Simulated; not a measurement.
# Sr4Ag2, HSE06: a self-consistent calculation at fixed positions

Program: an electronic-structure code (development build), plane waves with its own PAW datasets. The cell is a known structure type with other elements put in, at an estimated volume. It was generated, and needn't be a real material.

## Input

Lengths are in Å, energies in eV and positions fractional. Keys for the starting density, mixing and convergence are left out.

```yaml
crystal:
  lattice:
    - [0.0, 4.764989, 0.0]
    - [4.764989, 0.0, 0.0]
    - [2.382495, 2.382495, -8.407686]
  atoms:
    - { symbol: Sr, position: [0.5, 0.0, 0.0] }
    - { symbol: Sr, position: [0.0, 0.5, 0.0] }
    - { symbol: Sr, position: [0.329, 0.329, 0.342] }
    - { symbol: Sr, position: [0.671, 0.671, 0.658] }
    - { symbol: Ag, position: [0.138, 0.138, 0.724] }
    - { symbol: Ag, position: [0.862, 0.862, 0.276] }
kpoints:
  mp_grid: { grid: [3, 3, 1], shift: [0, 0, 0] }
magnetization:
  spin_polarized: false
scf:
  occupations: { method: fermi_dirac }
hamiltonian:
  pseudopotentials: { kind: paw }
  xc: hse06
basis:
  ecutwfc: 420
```

## Result

The hybrid ran on the mesh above. Its free energy and density were then corrected to a 4×4×2 mesh, by adding the change that a PBE run showed between the two meshes.

- Free energy: -29374.5280 eV per cell, -4895.7547 eV per atom (its zero depends on the PAW datasets)
- Valence electrons: 78
- k-points at the start of the run: 4
- Spin: not polarised

Electrons near each atom are the smooth valence density's integral over a sphere (radii in Å: Sr 1.40, Ag 1.40). The spheres may overlap, only waves up to 11 Å⁻¹ are summed, and the values aren't ionic charges.

| Atom | Electrons |
|---|---|
| Sr 1 | 8.13 |
| Sr 2 | 8.13 |
| Sr 3 | 8.01 |
| Sr 4 | 8.01 |
| Ag 5 | 18.10 |
| Ag 6 | 18.10 |

Long-wave Fourier components of the smooth valence density, as its integral over the cell times exp(-iG·r), in electrons:

| h k l | d, Å | Re | Im |
|---|---|---|---|
| 0 0 1 | 8.408 | 2.19 | 0.00 |
| 0 1 0 | 4.585 | 14.0 | 0.00 |
| 0 1 1 | 4.585 | 14.1 | 0.00 |
| 1 0 0 | 4.585 | 14.0 | 0.00 |
| 1 0 1 | 4.585 | 14.1 | 0.00 |
| 0 0 2 | 4.204 | -21.4 | 0.00 |
| 0 1 2 | 3.630 | -13.4 | 0.00 |
| 1 0 -1 | 3.630 | -13.4 | 0.00 |
| 0 1 -1 | 3.630 | -13.4 | 0.00 |
| 1 0 2 | 3.630 | -13.4 | 0.00 |
| 1 1 1 | 3.369 | 27.4 | 0.00 |
| 1 -1 0 | 3.369 | 27.4 | 0.00 |
| 1 1 0 | 3.128 | -19.0 | 0.00 |
| 1 1 2 | 3.128 | -19.0 | 0.00 |

This state isn't known to be the ground state.
